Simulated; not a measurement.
# HoGe6Cr5As, PBE: a self-consistent calculation at fixed positions

Program: an electronic-structure code (development build), plane waves with its own PAW datasets. The cell is a crystal's, with a point defect. It was generated, and needn't be a real material.

## Input

Lengths are in Å, energies in eV and positions fractional. Keys for the starting density, mixing and convergence are left out.

```yaml
crystal:
  lattice:
    - [2.556325, 4.379959, 0.021771]
    - [-2.541634, 4.371477, 0.037743]
    - [-0.025627, 0.055134, 8.295132]
  atoms:
    - { symbol: Ho, position: [0.004526, 0.011791, 0.001232] }
    - { symbol: Ge, position: [0.33511, 0.347554, 0.492998] }
    - { symbol: Ge, position: [0.653513, 0.702609, 0.482432] }
    - { symbol: Ge, position: [0.323388, 0.321339, 0.009115] }
    - { symbol: Ge, position: [0.691294, 0.66883, 0.008643] }
    - { symbol: Ge, position: [0.971051, 0.010438, 0.357709] }
    - { symbol: Ge, position: [0.966805, 0.995017, 0.654846] }
    - { symbol: Cr, position: [0.495827, 0.502234, 0.2681] }
    - { symbol: Cr, position: [0.497016, 0.977894, 0.290195] }
    - { symbol: As, position: [0.022127, 0.502935, 0.249864] }
    - { symbol: Cr, position: [0.055953, 0.479907, 0.744889] }
    - { symbol: Cr, position: [0.467008, 0.014551, 0.752103] }
    - { symbol: Cr, position: [0.510814, 0.486989, 0.750085] }
kpoints:
  mp_grid: { grid: [4, 4, 2], shift: [0.0, 0.0, 0.0] }
magnetization:
  spin_polarized: false
scf:
  occupations: { method: fermi_dirac }
  lower_state_search: "off"
hamiltonian:
  pseudopotentials: { kind: paw }
  xc: pbe
basis:
  ecutwfc: 420
```

## Result

- Free energy: -58828.6804 eV per cell, -4525.2831 eV per atom (its zero depends on the PAW datasets)
- Energy extrapolated to zero smearing: -58828.2457 eV per cell
- Valence electrons: 190
- k-points at the start of the run: 20
- Spin: not polarised

Electrons near each atom are the smooth valence density's integral over a sphere (radii in Å: Ho 1.40, Ge 1.40, Cr 1.40, As 1.40). The spheres may overlap, only waves up to 11 Å⁻¹ are summed, and the values aren't ionic charges.

| Atom | Electrons |
|---|---|
| Ho 1 | 19.17 |
| Ge 2 | 13.55 |
| Ge 3 | 13.70 |
| Ge 4 | 13.37 |
| Ge 5 | 13.24 |
| Ge 6 | 13.24 |
| Ge 7 | 13.22 |
| Cr 8 | 14.00 |
| Cr 9 | 14.34 |
| As 10 | 14.70 |
| Cr 11 | 13.88 |
| Cr 12 | 13.86 |
| Cr 13 | 13.75 |

Long-wave Fourier components of the smooth valence density, as its integral over the cell times exp(-iG·r), in electrons:

| h k l | d, Å | Re | Im |
|---|---|---|---|
| 0 0 1 | 8.294 | -1.08 | -3.39 |
| 1 0 0 | 4.411 | -5.26 | -3.81 |
| 0 1 0 | 4.398 | -4.48 | -1.85 |
| 1 1 0 | 4.375 | -9.89 | 5.67 |
| 0 0 2 | 4.147 | -11.8 | 8.81 |
| 0 1 1 | 3.906 | 6.14 | -0.36 |
| 1 0 1 | 3.897 | 13.0 | -1.37 |
| 1 0 -1 | 3.893 | 6.07 | -2.45 |
| 1 1 1 | 3.892 | -0.66 | -2.42 |
| 0 1 -1 | 3.866 | -3.87 | -5.75 |
| 1 1 -1 | 3.849 | 4.76 | -7.13 |
| 0 1 2 | 3.036 | 9.97 | 4.70 |
| 1 1 2 | 3.030 | 7.06 | -4.51 |
| 1 0 2 | 3.024 | 6.52 | -3.50 |

This state isn't known to be the ground state.
